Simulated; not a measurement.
# TeSe4Be3, revPBE: a self-consistent calculation at fixed positions

Program: an electronic-structure code (development build), plane waves with its own PAW datasets. The cell is a known structure type with other elements put in, then strained and with its atoms displaced. It was generated, and needn't be a real material.

## Input

Lengths are in Å, energies in eV and positions fractional. Keys for the starting density, mixing and convergence are left out.

```yaml
crystal:
  lattice:
    - [-3.700795, 3.659114, 3.617773]
    - [3.727245, -3.471169, 3.456278]
    - [3.630394, 3.400768, -3.429828]
  atoms:
    - { symbol: Te, position: [0.997163, 0.012132, 0.01639] }
    - { symbol: Se, position: [0.345209, 0.372965, 0.366877] }
    - { symbol: Se, position: [0.620722, 0.997429, 0.976312] }
    - { symbol: Se, position: [0.971315, 0.98899, 0.620172] }
    - { symbol: Se, position: [0.990257, 0.592079, 0.970009] }
    - { symbol: Be, position: [0.007047, 0.500147, 0.541484] }
    - { symbol: Be, position: [0.528608, 0.022647, 0.52906] }
    - { symbol: Be, position: [0.494797, 0.469081, 0.975926] }
kpoints:
  mp_grid: { grid: [4, 4, 4], shift: [0.0, 0.5, 0.0] }
magnetization:
  spin_polarized: false
scf:
  occupations: { method: fermi_dirac, width: 0.0365 }
  lower_state_search: "off"
hamiltonian:
  pseudopotentials: { kind: paw }
  xc: revpbe
basis:
  ecutwfc: 420
```

## Result

- Free energy: -29150.7699 eV per cell, -3643.8462 eV per atom (its zero depends on the PAW datasets)
- Energy extrapolated to zero smearing: -29150.7600 eV per cell
- Valence electrons: 86
- k-points at the start of the run: 32
- Spin: not polarised

Electrons near each atom are the smooth valence density's integral over a sphere (radii in Å: Te 1.40, Se 1.40, Be 1.31). The spheres may overlap, only waves up to 11 Å⁻¹ are summed, and the values aren't ionic charges.

| Atom | Electrons |
|---|---|
| Te 1 | 14.68 |
| Se 2 | 15.15 |
| Se 3 | 15.11 |
| Se 4 | 15.10 |
| Se 5 | 14.94 |
| Be 6 | 1.11 |
| Be 7 | 1.12 |
| Be 8 | 1.08 |

Long-wave Fourier components of the smooth valence density, as its integral over the cell times exp(-iG·r), in electrons:

| h k l | d, Å | Re | Im |
|---|---|---|---|
| 1 -1 0 | 5.142 | 17.9 | 6.44 |
| 1 0 0 | 5.130 | 21.2 | 1.76 |
| 0 1 0 | 5.117 | 17.9 | -2.52 |
| 1 0 -1 | 5.076 | 22.2 | 1.30 |
| 0 0 1 | 5.041 | 19.4 | 3.20 |
| 0 1 -1 | 4.864 | 19.3 | -2.34 |
| 1 -1 -1 | 3.678 | -23.2 | 4.75 |
| 1 1 -1 | 3.533 | -17.7 | -2.07 |
| 1 -1 1 | 3.526 | -21.3 | -5.13 |
| 2 -1 -1 | 3.001 | 2.86 | -20.1 |
| 0 1 1 | 2.977 | 0.24 | 21.9 |
| 2 -1 0 | 2.969 | 6.81 | -23.5 |
| 1 -2 0 | 2.961 | 6.87 | 26.3 |
| 2 0 -1 | 2.958 | 8.92 | -29.5 |

This state isn't known to be the ground state.
